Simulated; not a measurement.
# NiSi7C8, PBE +U: a self-consistent calculation at fixed positions

Program: an electronic-structure code (development build), plane waves with its own PAW datasets. The cell is a crystal's, with a point defect. It was generated, and needn't be a real material.

## Input

Lengths are in Å, energies in eV and positions fractional. Keys for the starting density, mixing and convergence are left out.

```yaml
crystal:
  lattice:
    - [0.0, 4.38605007, 4.38605007]
    - [4.38605007, 0.0, 4.38605007]
    - [4.38605007, 4.38605007, 0.0]
  atoms:
    - { symbol: Ni, position: [0.0, 0.0, 0.0], spin: 2.0 }
    - { symbol: Si, position: [0.0, 0.0, 0.5] }
    - { symbol: Si, position: [0.0, 0.5, 0.0] }
    - { symbol: Si, position: [0.0, 0.5, 0.5] }
    - { symbol: Si, position: [0.5, 0.0, 0.0] }
    - { symbol: Si, position: [0.5, 0.0, 0.5] }
    - { symbol: Si, position: [0.5, 0.5, 0.0] }
    - { symbol: Si, position: [0.5, 0.5, 0.5] }
    - { symbol: C, position: [0.131987508, 0.131987508, 0.131987508] }
    - { symbol: C, position: [0.131987508, 0.131987508, 0.604037477] }
    - { symbol: C, position: [0.131987508, 0.604037477, 0.131987508] }
    - { symbol: C, position: [0.125, 0.625, 0.625] }
    - { symbol: C, position: [0.604037477, 0.131987508, 0.131987508] }
    - { symbol: C, position: [0.625, 0.125, 0.625] }
    - { symbol: C, position: [0.625, 0.625, 0.125] }
    - { symbol: C, position: [0.625, 0.625, 0.625] }
kpoints:
  mp_grid: { grid: [4, 4, 4], shift: [0.0, 0.0, 0.0] }
magnetization:
  spin_polarized: true
scf:
  occupations: { method: fermi_dirac, width: 0.0582 }
hamiltonian:
  pseudopotentials: { kind: paw }
  xc: pbe
  hubbard:
    projectors: all-electron-ortho-atomic
    sites: [{ species: Ni, l: d, u_eff: 3.21 }]
basis:
  ecutwfc: 420
total_charge: -2
```

## Result

- Free energy: -12274.2771 eV per cell, -767.1423 eV per atom (its zero depends on the PAW datasets)
- Energy extrapolated to zero smearing: -12274.2594 eV per cell
- Valence electrons: 80
- k-points at the start of the run: 8
- Spin: collinear
- Total spin moment of the cell: about 1.7 μB

Electrons near each atom are the smooth valence density's integral over a sphere (radii in Å: Ni 1.38, Si 1.40, C 1.06). The spheres may overlap, only waves up to 11 Å⁻¹ are summed, and the values aren't ionic charges. The spin moments are the program's own, from other spheres that don't overlap.

| Atom | Electrons | Spin moment, μB |
|---|---|---|
| Ni 1 | 18.28 | 0.77 |
| Si 2 | 4.65 | 0.00 |
| Si 3 | 4.65 | 0.00 |
| Si 4 | 4.65 | 0.00 |
| Si 5 | 4.65 | 0.00 |
| Si 6 | 4.65 | 0.00 |
| Si 7 | 4.65 | 0.00 |
| Si 8 | 4.53 | 0.00 |
| C 9 | 4.22 | 0.10 |
| C 10 | 4.22 | 0.10 |
| C 11 | 4.22 | 0.10 |
| C 12 | 4.27 | 0.00 |
| C 13 | 4.22 | 0.10 |
| C 14 | 4.27 | 0.00 |
| C 15 | 4.27 | 0.00 |
| C 16 | 4.27 | 0.00 |

Eigenvalues of the Hubbard occupation matrices (spin up; spin down):

- Ni 1 3d: 0.93 0.93 0.93 0.98 0.98; 0.67 0.67 0.67 0.97 0.97

Long-wave Fourier components of the smooth valence density, as its integral over the cell times exp(-iG·r), in electrons:

| h k l | d, Å | Re | Im |
|---|---|---|---|
| 0 0 1 | 5.065 | 13.2 | -0.77 |
| 0 1 0 | 5.065 | 13.2 | -0.77 |
| 1 0 0 | 5.065 | 13.2 | -0.77 |
| 1 1 1 | 5.065 | 13.2 | 0.77 |
| 0 1 1 | 4.386 | 12.3 | 0.00 |
| 1 0 1 | 4.386 | 12.3 | 0.00 |
| 1 1 0 | 4.386 | 12.3 | 0.00 |
| 1 2 1 | 3.101 | 12.8 | 0.00 |
| 2 1 1 | 3.101 | 12.8 | 0.00 |
| 0 1 -1 | 3.101 | 12.8 | 0.00 |
| 1 0 -1 | 3.101 | 12.8 | 0.00 |
| 1 1 2 | 3.101 | 12.8 | 0.00 |
| 1 -1 0 | 3.101 | 12.8 | 0.00 |
| 0 1 2 | 2.645 | 12.0 | 0.27 |

This state isn't known to be the ground state.
